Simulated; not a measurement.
# Ge4Lu4Au4, PBE: a self-consistent calculation at fixed positions

Program: an electronic-structure code (development build), plane waves with its own PAW datasets. The cell is a slab in vacuum. It was generated, and needn't be a real material.

## Input

Lengths are in Å, energies in eV and positions fractional. Keys for the starting density, mixing and convergence are left out.

```yaml
crystal:
  lattice:
    - [4.543013, 0.0, 0.0]
    - [-0.202873, 6.923656, 0.0]
    - [0.0, 0.0, 23.45826744]
  atoms:
    - { symbol: Ge, position: [0.538721, 0.284706, 0.3623456] }
    - { symbol: Ge, position: [0.060709, 0.285038, 0.5229931] }
    - { symbol: Ge, position: [0.113783, 0.773593, 0.41865222] }
    - { symbol: Ge, position: [0.535077, 0.805739, 0.56652273] }
    - { symbol: Lu, position: [0.536679, 0.976451, 0.4651667] }
    - { symbol: Lu, position: [0.045038, 0.032536, 0.63066386] }
    - { symbol: Lu, position: [0.563482, 0.495598, 0.47651749] }
    - { symbol: Lu, position: [0.072715, 0.487886, 0.6376544] }
    - { symbol: Au, position: [0.611527, 0.72088, 0.36571753] }
    - { symbol: Au, position: [0.054842, 0.718767, 0.51800224] }
    - { symbol: Au, position: [0.067985, 0.195327, 0.41424595] }
    - { symbol: Au, position: [0.533991, 0.204716, 0.57405027] }
kpoints:
  mp_grid: { grid: [4, 3, 1], shift: [0.5, 0.0, 0.0] }
magnetization:
  spin_polarized: false
scf:
  occupations: { method: fermi_dirac, width: 0.0665 }
  lower_state_search: "off"
hamiltonian:
  pseudopotentials: { kind: paw }
  xc: pbe
efield:
  axis: 3
  dipole_correction: true
basis:
  ecutwfc: 420
```

## Result

- Free energy: -128707.5787 eV per cell, -10725.6316 eV per atom (its zero depends on the PAW datasets)
- Energy extrapolated to zero smearing: -128707.5035 eV per cell
- Valence electrons: 232
- k-points at the start of the run: 6
- Spin: not polarised

Electrons near each atom are the smooth valence density's integral over a sphere (radii in Å: Ge 1.40, Lu 1.40, Au 1.40). The spheres may overlap, only waves up to 11 Å⁻¹ are summed, and the values aren't ionic charges.

| Atom | Electrons |
|---|---|
| Ge 1 | 12.68 |
| Ge 2 | 13.09 |
| Ge 3 | 13.17 |
| Ge 4 | 13.08 |
| Lu 5 | 23.05 |
| Lu 6 | 22.81 |
| Lu 7 | 22.90 |
| Lu 8 | 22.67 |
| Au 9 | 17.80 |
| Au 10 | 18.11 |
| Au 11 | 17.90 |
| Au 12 | 18.00 |

Long-wave Fourier components of the smooth valence density, as its integral over the cell times exp(-iG·r), in electrons:

| h k l | d, Å | Re | Im |
|---|---|---|---|
| 0 0 1 | 23.458 | -193 | 5.05 |
| 0 0 2 | 11.729 | 102 | -4.13 |
| 0 0 3 | 7.819 | -11.3 | -3.73 |
| 0 1 0 | 6.924 | 4.27 | -2.97 |
| 0 1 1 | 6.641 | 3.74 | 1.98 |
| 0 1 -1 | 6.641 | -13.6 | -0.51 |
| 0 1 2 | 5.962 | -7.32 | 3.05 |
| 0 1 -2 | 5.962 | 17.2 | 6.23 |
| 0 0 4 | 5.865 | -33.8 | 14.0 |
| 0 1 3 | 5.184 | 8.63 | -9.79 |
| 0 1 -3 | 5.184 | -9.62 | -10.5 |
| 0 0 5 | 4.692 | 25.1 | -20.3 |
| 1 0 0 | 4.541 | -2.37 | -7.12 |
| 0 1 4 | 4.475 | -11.6 | 15.4 |

This state isn't known to be the ground state.
